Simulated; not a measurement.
# Si8Na7, a composed functional: a self-consistent calculation at fixed positions

Program: an electronic-structure code (development build), plane waves with its own PAW datasets. The cell is a crystal's, with a point defect. It was generated, and needn't be a real material.

## Input

Lengths are in Å, energies in eV and positions fractional. Keys for the starting density, mixing and convergence are left out.

```yaml
crystal:
  lattice:
    - [-0.072316, 6.452577, 0.017269]
    - [6.153086, -3.293429, 0.063129]
    - [-0.852613, 3.208274, -9.178507]
  atoms:
    - { symbol: Si, position: [0.372122, 0.916666, 0.798594] }
    - { symbol: Si, position: [0.229862, 0.569125, 0.669899] }
    - { symbol: Si, position: [0.650931, 0.050621, 0.194138] }
    - { symbol: Si, position: [0.780125, 0.436666, 0.320712] }
    - { symbol: Si, position: [0.116253, 0.845671, 0.646634] }
    - { symbol: Si, position: [0.948829, 0.632686, 0.86204] }
    - { symbol: Si, position: [0.826319, 0.172824, 0.369395] }
    - { symbol: Si, position: [0.055408, 0.338275, 0.146777] }
    - { symbol: Na, position: [0.687005, 0.364012, 0.647278] }
    - { symbol: Na, position: [0.952212, 0.149872, 0.8569] }
    - { symbol: Na, position: [0.294631, 0.646258, 0.357935] }
    - { symbol: Na, position: [0.493025, 0.733357, 0.946587] }
    - { symbol: Na, position: [0.742066, 0.836873, 0.551708] }
    - { symbol: Na, position: [0.521693, 0.282323, 0.033807] }
    - { symbol: Na, position: [0.280568, 0.201679, 0.456969] }
kpoints:
  mp_grid: { grid: [4, 3, 2], shift: [0.0, 0.0, 0.0] }
magnetization:
  spin_polarized: false
scf:
  occupations: { method: fermi_dirac }
  lower_state_search: "off"
hamiltonian:
  pseudopotentials: { kind: paw }
  xc: { exchange: r2scan, correlation: pbe }
basis:
  ecutwfc: 500
```

## Result

- Free energy: -15531.5584 eV per cell, -1035.4372 eV per atom (its zero depends on the PAW datasets)
- Energy extrapolated to zero smearing: -15531.4944 eV per cell
- Valence electrons: 95
- k-points at the start of the run: 14
- Spin: not polarised

Electrons near each atom are the smooth valence density's integral over a sphere (radii in Å: Si 1.40, Na 1.40). The spheres may overlap, only waves up to 11 Å⁻¹ are summed, and the values aren't ionic charges.

| Atom | Electrons |
|---|---|
| Si 1 | 3.44 |
| Si 2 | 3.50 |
| Si 3 | 3.51 |
| Si 4 | 3.55 |
| Si 5 | 3.36 |
| Si 6 | 3.36 |
| Si 7 | 3.74 |
| Si 8 | 3.46 |
| Na 9 | 8.29 |
| Na 10 | 8.24 |
| Na 11 | 8.28 |
| Na 12 | 8.29 |
| Na 13 | 8.31 |
| Na 14 | 8.25 |
| Na 15 | 8.28 |

Long-wave Fourier components of the smooth valence density, as the integral over the cell of the density times exp(-iG·r), in electrons:

| h k l | d, Å | Re | Im |
|---|---|---|---|
| 0 0 1 | 9.177 | -6.18 | 8.34 |
| 0 1 0 | 6.085 | -1.83 | -6.64 |
| 1 -1 1 | 5.558 | -1.08 | 7.60 |
| 1 0 0 | 5.478 | -9.33 | 3.75 |
| 1 -1 0 | 5.426 | -2.74 | 8.00 |
| 0 1 -1 | 5.323 | 5.43 | -7.32 |
| 1 0 1 | 5.321 | -12.9 | 6.90 |
| 0 1 1 | 4.853 | -3.41 | 0.58 |
| 0 0 2 | 4.588 | 11.9 | 8.14 |
| 1 -1 2 | 4.283 | -0.65 | -2.36 |
| 1 0 -1 | 4.261 | 3.05 | -2.15 |
| 1 -1 -1 | 4.106 | -7.60 | 0.90 |
| 1 0 2 | 4.047 | 0.35 | 4.54 |
| 0 1 -2 | 3.854 | 8.28 | -3.51 |

This state isn't known to be the ground state.
